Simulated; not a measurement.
# Au3Zr3Sn3, PBE: a self-consistent calculation at fixed positions

Program: an electronic-structure code (development build), plane waves with its own PAW datasets. The cell is a known structure type with other elements put in, then strained and with its atoms displaced. It was generated, and needn't be a real material.

## Input

Lengths are in Å, energies in eV and positions fractional. Keys for the starting density, mixing and convergence are left out.

```yaml
crystal:
  lattice:
    - [7.685777, 0.000233, 0.001959]
    - [-3.842687, 6.651954, 0.005617]
    - [0.00098, 0.00381, 3.839198]
  atoms:
    - { symbol: Au, position: [0.998195, 0.005913, 0.493207] }
    - { symbol: Zr, position: [0.608463, 0.004358, 0.51201] }
    - { symbol: Zr, position: [0.390314, 0.391067, 0.47098] }
    - { symbol: Zr, position: [0.997629, 0.598056, 0.506143] }
    - { symbol: Sn, position: [0.270078, 0.983429, 0.993197] }
    - { symbol: Sn, position: [0.735177, 0.731703, 0.003108] }
    - { symbol: Sn, position: [0.99618, 0.258545, 0.999685] }
    - { symbol: Au, position: [0.332637, 0.672849, 0.993126] }
    - { symbol: Au, position: [0.668837, 0.339338, 0.992023] }
kpoints:
  mp_grid: { grid: [3, 3, 5], shift: [0.0, 0.0, 0.0] }
magnetization:
  spin_polarized: false
scf:
  occupations: { method: cold, width: 0.0142 }
  lower_state_search: "off"
hamiltonian:
  pseudopotentials: { kind: paw }
  xc: pbe
basis:
  ecutwfc: 420
```

## Result

- Free energy: -70075.0793 eV per cell, -7786.1199 eV per atom (its zero depends on the PAW datasets)
- Energy extrapolated to zero smearing: -70075.0792 eV per cell
- Valence electrons: 135
- k-points at the start of the run: 23
- Spin: not polarised

Electrons near each atom are the smooth valence density's integral over a sphere (radii in Å: Au 1.40, Zr 1.40, Sn 1.40). The spheres may overlap, only waves up to 11 Å⁻¹ are summed, and the values aren't ionic charges.

| Atom | Electrons |
|---|---|
| Au 1 | 18.05 |
| Zr 2 | 9.86 |
| Zr 3 | 9.82 |
| Zr 4 | 9.85 |
| Sn 5 | 12.32 |
| Sn 6 | 12.30 |
| Sn 7 | 12.34 |
| Au 8 | 17.97 |
| Au 9 | 17.95 |

Long-wave Fourier components of the smooth valence density, as its integral over the cell times exp(-iG·r), in electrons:

| h k l | d, Å | Re | Im |
|---|---|---|---|
| 1 0 0 | 6.655 | 4.25 | 0.70 |
| 1 -1 0 | 6.655 | 2.08 | 0.49 |
| 0 1 0 | 6.652 | 4.13 | 0.40 |
| 2 -1 0 | 3.843 | 21.2 | 7.97 |
| 1 1 0 | 3.841 | 21.6 | -6.69 |
| 1 -2 0 | 3.841 | 18.2 | -0.79 |
| 0 0 1 | 3.839 | 21.0 | 0.46 |
| 0 1 1 | 3.328 | -15.0 | 2.80 |
| 2 0 0 | 3.328 | 0.26 | 1.61 |
| 1 0 1 | 3.328 | -15.4 | -0.31 |
| 2 -2 0 | 3.328 | 2.74 | 2.57 |
| 1 -1 -1 | 3.326 | -15.7 | 2.03 |
| 0 2 0 | 3.326 | 1.20 | 0.67 |
| 1 -1 1 | 3.325 | -15.1 | -4.39 |

This state isn't known to be the ground state.
